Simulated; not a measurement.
# Ga6Tb2Si, revPBE: a self-consistent calculation at fixed positions

Program: an electronic-structure code (development build), plane waves with its own PAW datasets. The cell is a crystal's, with a point defect. It was generated, and needn't be a real material.

## Input

Lengths are in Å, energies in eV and positions fractional. Keys for the starting density, mixing and convergence are left out.

```yaml
crystal:
  lattice:
    - [8.93721, -0.021796, -0.178078]
    - [-0.010898, 4.341815, -0.011895]
    - [-0.089039, -0.011895, 4.450683]
  atoms:
    - { symbol: Ga, position: [0.001147, 0.513949, 0.511099] }
    - { symbol: Ga, position: [0.487247, 0.523716, 0.498342] }
    - { symbol: Ga, position: [0.25233, 0.981022, 0.480156] }
    - { symbol: Ga, position: [0.744616, 0.989491, 0.510281] }
    - { symbol: Ga, position: [0.256606, 0.493446, 0.966065] }
    - { symbol: Ga, position: [0.746335, 0.506727, 0.987353] }
    - { symbol: Tb, position: [0.999469, 0.990086, 0.006207] }
    - { symbol: Tb, position: [0.506899, 0.010627, 0.984371] }
    - { symbol: Si, position: [0.717653, 0.524353, 0.473318] }
kpoints:
  mp_grid: { grid: [2, 4, 4], shift: [0.5, 0.5, 0.0] }
magnetization:
  spin_polarized: false
scf:
  occupations: { method: fermi_dirac, width: 0.0701 }
  lower_state_search: "off"
hamiltonian:
  pseudopotentials: { kind: paw }
  xc: revpbe
basis:
  ecutwfc: 420
```

## Result

- Free energy: -43252.2934 eV per cell, -4805.8104 eV per atom (its zero depends on the PAW datasets)
- Energy extrapolated to zero smearing: -43251.7952 eV per cell
- Valence electrons: 120
- k-points at the start of the run: 16
- Spin: not polarised

Electrons near each atom are the smooth valence density's integral over a sphere (radii in Å: Ga 1.40, Tb 1.40, Si 1.40). The spheres may overlap, only waves up to 11 Å⁻¹ are summed, and the values aren't ionic charges.

| Atom | Electrons |
|---|---|
| Ga 1 | 11.98 |
| Ga 2 | 12.33 |
| Ga 3 | 11.86 |
| Ga 4 | 12.54 |
| Ga 5 | 11.85 |
| Ga 6 | 12.44 |
| Tb 7 | 16.94 |
| Tb 8 | 16.99 |
| Si 9 | 4.46 |

Long-wave Fourier components of the smooth valence density, as its integral over the cell times exp(-iG·r), in electrons:

| h k l | d, Å | Re | Im |
|---|---|---|---|
| 1 0 0 | 8.932 | -2.04 | 3.15 |
| 2 0 0 | 4.466 | 5.74 | -0.56 |
| 0 0 1 | 4.448 | 5.41 | 3.61 |
| 0 1 0 | 4.342 | 5.61 | 4.79 |
| 1 0 -1 | 4.047 | 0.65 | 0.86 |
| 1 0 1 | 3.920 | -0.03 | -1.35 |
| 1 -1 0 | 3.913 | 0.92 | -1.39 |
| 1 1 0 | 3.897 | 0.02 | 0.77 |
| 2 0 -1 | 3.216 | 7.03 | -0.43 |
| 2 -1 0 | 3.121 | 6.81 | -2.71 |
| 0 1 -1 | 3.116 | 6.42 | -1.26 |
| 2 1 0 | 3.105 | 6.47 | -2.27 |
| 0 1 1 | 3.098 | 6.85 | -6.97 |
| 2 0 1 | 3.090 | 6.50 | -1.79 |

This state isn't known to be the ground state.
